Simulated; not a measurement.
# Zr2Al4C5, r2SCAN: a self-consistent calculation at fixed positions

Program: an electronic-structure code (development build), plane waves with its own PAW datasets. The cell is a slab in vacuum. It was generated, and needn't be a real material.

## Input

Lengths are in Å, energies in eV and positions fractional. Keys for the starting density, mixing and convergence are left out.

```yaml
crystal:
  lattice:
    - [13.418381, 0.0, 0.0]
    - [0.330305, -3.262391, 0.0]
    - [0.0, 0.0, 19.0445889]
  atoms:
    - { symbol: Zr, position: [0.873516, 0.898409, 0.553679] }
    - { symbol: Al, position: [0.515005, 0.595448, 0.49149054] }
    - { symbol: Al, position: [0.044888, 0.317722, 0.52141785] }
    - { symbol: C, position: [0.995051, 0.853911, 0.45636504] }
    - { symbol: C, position: [0.786389, 0.469505, 0.50844814] }
    - { symbol: Al, position: [0.202374, 0.755826, 0.47628419] }
    - { symbol: Zr, position: [0.697629, 0.021496, 0.446321] }
    - { symbol: C, position: [0.574699, 0.030916, 0.53836099] }
    - { symbol: C, position: [0.198145, 0.230564, 0.52145893] }
    - { symbol: Al, position: [0.344971, 0.152839, 0.52968924] }
    - { symbol: C, position: [0.378899, 0.701301, 0.48004759] }
kpoints:
  mp_grid: { grid: [2, 6, 1], shift: [0.5, 0.5, 0.0] }
magnetization:
  spin_polarized: false
scf:
  occupations: { method: fermi_dirac, width: 0.0569 }
  lower_state_search: "off"
hamiltonian:
  pseudopotentials: { kind: paw }
  xc: r2scan
efield:
  axis: 3
  dipole_correction: true
basis:
  ecutwfc: 500
```

## Result

- Free energy: -11796.7490 eV per cell, -1072.4317 eV per atom (its zero depends on the PAW datasets)
- Energy extrapolated to zero smearing: -11796.6917 eV per cell
- Valence electrons: 56
- k-points at the start of the run: 6
- Spin: not polarised

Electrons near each atom are the smooth valence density's integral over a sphere (radii in Å: Zr 1.40, Al 1.40, C 1.06). The spheres may overlap, only waves up to 11 Å⁻¹ are summed, and the values aren't ionic charges.

| Atom | Electrons |
|---|---|
| Zr 1 | 10.19 |
| Al 2 | 2.83 |
| Al 3 | 2.39 |
| C 4 | 3.38 |
| C 5 | 3.73 |
| Al 6 | 2.79 |
| Zr 7 | 10.00 |
| C 8 | 3.51 |
| C 9 | 4.06 |
| Al 10 | 2.86 |
| C 11 | 3.93 |

Long-wave Fourier components of the smooth valence density, as its integral over the cell times exp(-iG·r), in electrons:

| h k l | d, Å | Re | Im |
|---|---|---|---|
| 0 0 1 | 19.045 | -53.1 | 0.46 |
| 1 0 0 | 13.350 | 3.19 | 12.8 |
| 1 0 1 | 10.932 | -2.34 | -9.27 |
| 1 0 -1 | 10.932 | -3.39 | -14.1 |
| 0 0 2 | 9.522 | 45.1 | -0.86 |
| 1 0 2 | 7.752 | 1.10 | 4.42 |
| 1 0 -2 | 7.752 | 2.88 | 13.1 |
| 2 0 0 | 6.675 | -6.79 | 3.42 |
| 0 0 3 | 6.348 | -34.0 | 1.16 |
| 2 0 1 | 6.299 | 2.68 | -1.72 |
| 2 0 -1 | 6.299 | 10.3 | -4.80 |
| 1 0 3 | 5.733 | 0.19 | 0.64 |
| 1 0 -3 | 5.733 | -1.82 | -9.98 |
| 2 0 2 | 5.466 | 1.09 | 0.14 |

This state isn't known to be the ground state.
